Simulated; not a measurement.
# Te8Os4, PBE: a self-consistent calculation at fixed positions

Program: an electronic-structure code (development build), plane waves with its own PAW datasets. The cell is strained, with displaced atoms. It was generated, and needn't be a real material.

## Input

Lengths are in Å, energies in eV and positions fractional. Keys for the starting density, mixing and convergence are left out.

```yaml
crystal:
  lattice:
    - [6.313887, 0.018917, -0.019887]
    - [0.018917, 6.546353, -0.056942]
    - [-0.019887, -0.056942, 6.548277]
  atoms:
    - { symbol: Te, position: [0.392401, 0.375403, 0.393586] }
    - { symbol: Te, position: [0.128879, 0.63558, 0.88903] }
    - { symbol: Te, position: [0.895637, 0.116928, 0.656478] }
    - { symbol: Te, position: [0.633998, 0.883785, 0.137488] }
    - { symbol: Te, position: [0.60806, 0.613748, 0.612266] }
    - { symbol: Te, position: [0.905003, 0.395129, 0.129779] }
    - { symbol: Te, position: [0.092083, 0.868936, 0.413783] }
    - { symbol: Te, position: [0.378565, 0.112442, 0.867421] }
    - { symbol: Os, position: [0.988488, 0.009006, 0.981337] }
    - { symbol: Os, position: [0.518246, 0.992238, 0.508827] }
    - { symbol: Os, position: [0.490644, 0.448811, 0.999451] }
    - { symbol: Os, position: [0.955767, 0.525884, 0.506454] }
kpoints:
  mp_grid: { grid: [3, 3, 3], shift: [0.5, 0.0, 0.0] }
magnetization:
  spin_polarized: false
scf:
  occupations: { method: fermi_dirac }
  lower_state_search: "off"
hamiltonian:
  pseudopotentials: { kind: paw }
  xc: pbe
basis:
  ecutwfc: 420
```

## Result

- Free energy: -101373.5021 eV per cell, -8447.7918 eV per atom (its zero depends on the PAW datasets)
- Energy extrapolated to zero smearing: -101373.4933 eV per cell
- Valence electrons: 192
- k-points at the start of the run: 14
- Spin: not polarised

Electrons near each atom are the smooth valence density's integral over a sphere (radii in Å: Te 1.40, Os 1.40). The spheres may overlap, only waves up to 11 Å⁻¹ are summed, and the values aren't ionic charges.

| Atom | Electrons |
|---|---|
| Te 1 | 14.27 |
| Te 2 | 14.23 |
| Te 3 | 14.48 |
| Te 4 | 14.20 |
| Te 5 | 14.49 |
| Te 6 | 14.24 |
| Te 7 | 14.29 |
| Te 8 | 14.35 |
| Os 9 | 15.14 |
| Os 10 | 14.93 |
| Os 11 | 14.87 |
| Os 12 | 15.10 |

Long-wave Fourier components of the smooth valence density, as its integral over the cell times exp(-iG·r), in electrons:

| h k l | d, Å | Re | Im |
|---|---|---|---|
| 0 0 1 | 6.547 | -2.60 | 6.36 |
| 0 1 0 | 6.545 | 1.11 | 0.09 |
| 1 0 0 | 6.314 | 2.24 | 5.12 |
| 0 1 -1 | 4.670 | -0.16 | -14.2 |
| 0 1 1 | 4.589 | 3.10 | -1.79 |
| 1 0 -1 | 4.559 | -1.17 | -6.24 |
| 1 1 0 | 4.558 | -0.31 | 7.60 |
| 1 -1 0 | 4.531 | 3.83 | -5.51 |
| 1 0 1 | 4.531 | 7.17 | -3.26 |
| 1 1 -1 | 3.770 | 6.85 | -3.44 |
| 1 -1 1 | 3.739 | 7.62 | 6.77 |
| 1 -1 -1 | 3.713 | 4.36 | 3.83 |
| 1 1 1 | 3.712 | 11.9 | 11.9 |
| 0 0 2 | 3.274 | 42.8 | -0.03 |

This state isn't known to be the ground state.
